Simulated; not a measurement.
# BaYb2NiAu5, r2SCAN: a self-consistent calculation at fixed positions

Program: an electronic-structure code (development build), plane waves with its own PAW datasets. The cell is disordered. It was generated, and needn't be a real material.

## Input

Lengths are in Å, energies in eV and positions fractional. Keys for the starting density, mixing and convergence are left out.

```yaml
crystal:
  lattice:
    - [4.976781, 0.636096, 1.133817]
    - [-0.236258, 5.628212, -0.049778]
    - [-0.649616, -0.208221, 6.415351]
  atoms:
    - { symbol: Ba, position: [0.56248, 0.760886, 0.515164] }
    - { symbol: Yb, position: [0.883759, 0.294738, 0.184337] }
    - { symbol: Yb, position: [0.766407, 0.770432, 0.973285] }
    - { symbol: Ni, position: [0.250764, 0.17542, 0.717114] }
    - { symbol: Au, position: [0.082958, 0.504235, 0.525413] }
    - { symbol: Au, position: [0.29195, 0.576414, 0.917364] }
    - { symbol: Au, position: [0.131309, 0.825251, 0.254165] }
    - { symbol: Au, position: [0.708816, 0.248899, 0.608519] }
    - { symbol: Au, position: [0.413514, 0.175737, 0.055043] }
kpoints:
  mp_grid: { grid: [4, 3, 3], shift: [0.0, 0.0, 0.5] }
magnetization:
  spin_polarized: false
scf:
  occupations: { method: fermi_dirac }
  lower_state_search: standard
hamiltonian:
  pseudopotentials: { kind: paw }
  xc: r2scan
basis:
  ecutwfc: 500
```

## Result

- Free energy: -105239.0338 eV per cell, -11693.2260 eV per atom (its zero depends on the PAW datasets)
- Energy extrapolated to zero smearing: -105238.9189 eV per cell
- Valence electrons: 171
- k-points at the start of the run: 19
- Spin: not polarised

Electrons near each atom are the smooth valence density's integral over a sphere (radii in Å: Ba 1.40, Yb 1.40, Ni 1.38, Au 1.40). The spheres may overlap, only waves up to 11 Å⁻¹ are summed, and the values aren't ionic charges.

| Atom | Electrons |
|---|---|
| Ba 1 | 7.60 |
| Yb 2 | 22.24 |
| Yb 3 | 22.23 |
| Ni 4 | 17.73 |
| Au 5 | 18.21 |
| Au 6 | 18.18 |
| Au 7 | 18.12 |
| Au 8 | 18.08 |
| Au 9 | 18.14 |

Long-wave Fourier components of the smooth valence density, as its integral over the cell times exp(-iG·r), in electrons:

| h k l | d, Å | Re | Im |
|---|---|---|---|
| 0 0 1 | 6.400 | 19.2 | 0.04 |
| 0 1 0 | 5.609 | -11.1 | -15.5 |
| 1 0 0 | 5.089 | 14.0 | -7.49 |
| 0 1 -1 | 4.319 | 0.43 | 18.8 |
| 1 0 1 | 4.242 | -2.94 | -19.4 |
| 0 1 1 | 4.123 | 14.8 | 7.62 |
| 1 1 0 | 3.941 | -13.1 | 9.11 |
| 1 0 -1 | 3.767 | -21.3 | 22.8 |
| 1 -1 0 | 3.617 | -14.3 | -2.33 |
| 1 1 1 | 3.451 | -21.8 | -12.9 |
| 1 -1 1 | 3.319 | 19.6 | 19.4 |
| 1 1 -1 | 3.268 | -0.65 | 28.2 |
| 0 0 2 | 3.200 | 13.3 | -25.8 |
| 1 -1 -1 | 3.003 | 30.8 | -23.1 |

This state isn't known to be the ground state.
